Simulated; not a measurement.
# SrYbO2, r2SCAN: a self-consistent calculation at fixed positions

Program: an electronic-structure code (development build), plane waves with its own PAW datasets. The cell is a known structure type with other elements put in, at an estimated volume. It was generated, and needn't be a real material.

## Input

Lengths are in Å, energies in eV and positions fractional. Keys for the starting density, mixing and convergence are left out.

```yaml
crystal:
  lattice:
    - [3.607597, 0.0, 0.0]
    - [-1.803798, 3.124273, 0.0]
    - [-1.803798, 1.041421, 6.495525]
  atoms:
    - { symbol: Sr, position: [0.0, 0.0, 0.0] }
    - { symbol: Yb, position: [0.5, 0.5, 0.5] }
    - { symbol: O, position: [0.1091, 0.8909, 0.3273] }
    - { symbol: O, position: [0.8909, 0.1091, 0.6727] }
kpoints:
  mp_grid: { grid: [6, 6, 3], shift: [0.0, 0.0, 0.0] }
magnetization:
  spin_polarized: false
scf:
  occupations: { method: fermi_dirac }
  lower_state_search: standard
hamiltonian:
  pseudopotentials: { kind: paw }
  xc: r2scan
basis:
  ecutwfc: 500
```

## Result

- Free energy: -18502.8768 eV per cell, -4625.7192 eV per atom (its zero depends on the PAW datasets)
- Energy extrapolated to zero smearing: -18502.7694 eV per cell
- Valence electrons: 46
- k-points at the start of the run: 34
- Spin: not polarised

Electrons near each atom are the smooth valence density's integral over a sphere (radii in Å: Sr 1.40, Yb 1.40, O 0.95). The spheres may overlap, only waves up to 11 Å⁻¹ are summed, and the values aren't ionic charges.

| Atom | Electrons |
|---|---|
| Sr 1 | 8.41 |
| Yb 2 | 22.03 |
| O 3 | 5.73 |
| O 4 | 5.73 |

Long-wave Fourier components of the smooth valence density, as its integral over the cell times exp(-iG·r), in electrons:

| h k l | d, Å | Re | Im |
|---|---|---|---|
| 0 0 1 | 6.495 | -19.0 | 0.00 |
| 0 0 2 | 3.248 | 16.7 | 0.00 |
| 0 1 0 | 3.085 | -4.47 | 0.00 |
| 1 0 0 | 3.085 | -4.47 | 0.00 |
| 1 -1 -1 | 3.085 | -4.47 | 0.00 |
| 0 1 1 | 2.975 | 22.9 | 0.00 |
| 1 0 -1 | 2.975 | 22.9 | 0.00 |
| 1 -1 0 | 2.975 | 22.9 | 0.00 |
| 0 1 -1 | 2.630 | 11.4 | 0.00 |
| 1 0 1 | 2.630 | 11.4 | 0.00 |
| 1 -1 -2 | 2.630 | 11.4 | 0.00 |
| 0 1 2 | 2.438 | -18.2 | 0.00 |
| 1 0 -2 | 2.438 | -18.2 | 0.00 |
| 1 -1 1 | 2.438 | -18.2 | 0.00 |

This state isn't known to be the ground state.
